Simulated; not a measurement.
# Te4Cs4Mn2, PBE: a self-consistent calculation at fixed positions

Program: an electronic-structure code (development build), plane waves with its own PAW datasets. The cell is a known structure type with other elements put in, then strained and with its atoms displaced. It was generated, and needn't be a real material.

## Input

Lengths are in Å, energies in eV and positions fractional. Keys for the starting density, mixing and convergence are left out.

```yaml
crystal:
  lattice:
    - [-0.100729, 0.102363, 6.994303]
    - [7.908751, 0.038849, -0.11039]
    - [4.041656, 7.300494, -3.445748]
  atoms:
    - { symbol: Te, position: [0.882078, 0.286722, 0.799981] }
    - { symbol: Te, position: [0.085112, 0.7303, 0.20856] }
    - { symbol: Te, position: [0.625618, 0.017179, 0.228741] }
    - { symbol: Te, position: [0.382538, 0.89091, 0.80795] }
    - { symbol: Cs, position: [0.121573, 0.250116, 0.251298] }
    - { symbol: Cs, position: [0.805683, 0.842776, 0.681313] }
    - { symbol: Cs, position: [0.344045, 0.477312, 0.718972] }
    - { symbol: Cs, position: [0.633743, 0.523773, 0.296453] }
    - { symbol: Mn, position: [0.248943, 0.025674, 0.984751] }
    - { symbol: Mn, position: [0.760843, 0.949653, 0.049142] }
kpoints:
  mp_grid: { grid: [3, 3, 3], shift: [0.5, 0.0, 0.5] }
magnetization:
  spin_polarized: false
scf:
  occupations: { method: fermi_dirac }
  lower_state_search: "off"
hamiltonian:
  pseudopotentials: { kind: paw }
  xc: pbe
basis:
  ecutwfc: 420
```

## Result

- Free energy: -58403.2429 eV per cell, -5840.3243 eV per atom (its zero depends on the PAW datasets)
- Energy extrapolated to zero smearing: -58402.9759 eV per cell
- Valence electrons: 130
- k-points at the start of the run: 14
- Spin: not polarised

Electrons near each atom are the smooth valence density's integral over a sphere (radii in Å: Te 1.40, Cs 1.40, Mn 1.40). The spheres may overlap, only waves up to 11 Å⁻¹ are summed, and the values aren't ionic charges.

| Atom | Electrons |
|---|---|
| Te 1 | 14.13 |
| Te 2 | 14.23 |
| Te 3 | 14.25 |
| Te 4 | 14.13 |
| Cs 5 | 6.69 |
| Cs 6 | 6.71 |
| Cs 7 | 6.70 |
| Cs 8 | 6.71 |
| Mn 9 | 14.15 |
| Mn 10 | 14.48 |

Long-wave Fourier components of the smooth valence density, as its integral over the cell times exp(-iG·r), in electrons:

| h k l | d, Å | Re | Im |
|---|---|---|---|
| 0 0 1 | 7.330 | 36.1 | -4.33 |
| 0 1 1 | 6.989 | 40.6 | -2.75 |
| 0 1 0 | 6.928 | 37.2 | 8.81 |
| 1 0 0 | 6.383 | 2.12 | 3.92 |
| 1 0 -1 | 6.239 | -4.82 | -0.39 |
| 1 -1 -1 | 5.313 | -0.93 | 4.26 |
| 1 1 0 | 5.164 | -5.50 | -1.57 |
| 1 -1 0 | 4.333 | -16.6 | 8.96 |
| 1 1 1 | 4.279 | 27.1 | 2.29 |
| 1 -1 -2 | 4.271 | 18.8 | 0.98 |
| 0 1 2 | 4.176 | 25.5 | -7.04 |
| 1 1 -1 | 4.166 | -33.4 | -13.0 |
| 0 1 -1 | 4.137 | 19.3 | 6.27 |
| 1 0 1 | 4.061 | 9.72 | -6.62 |

This state isn't known to be the ground state.
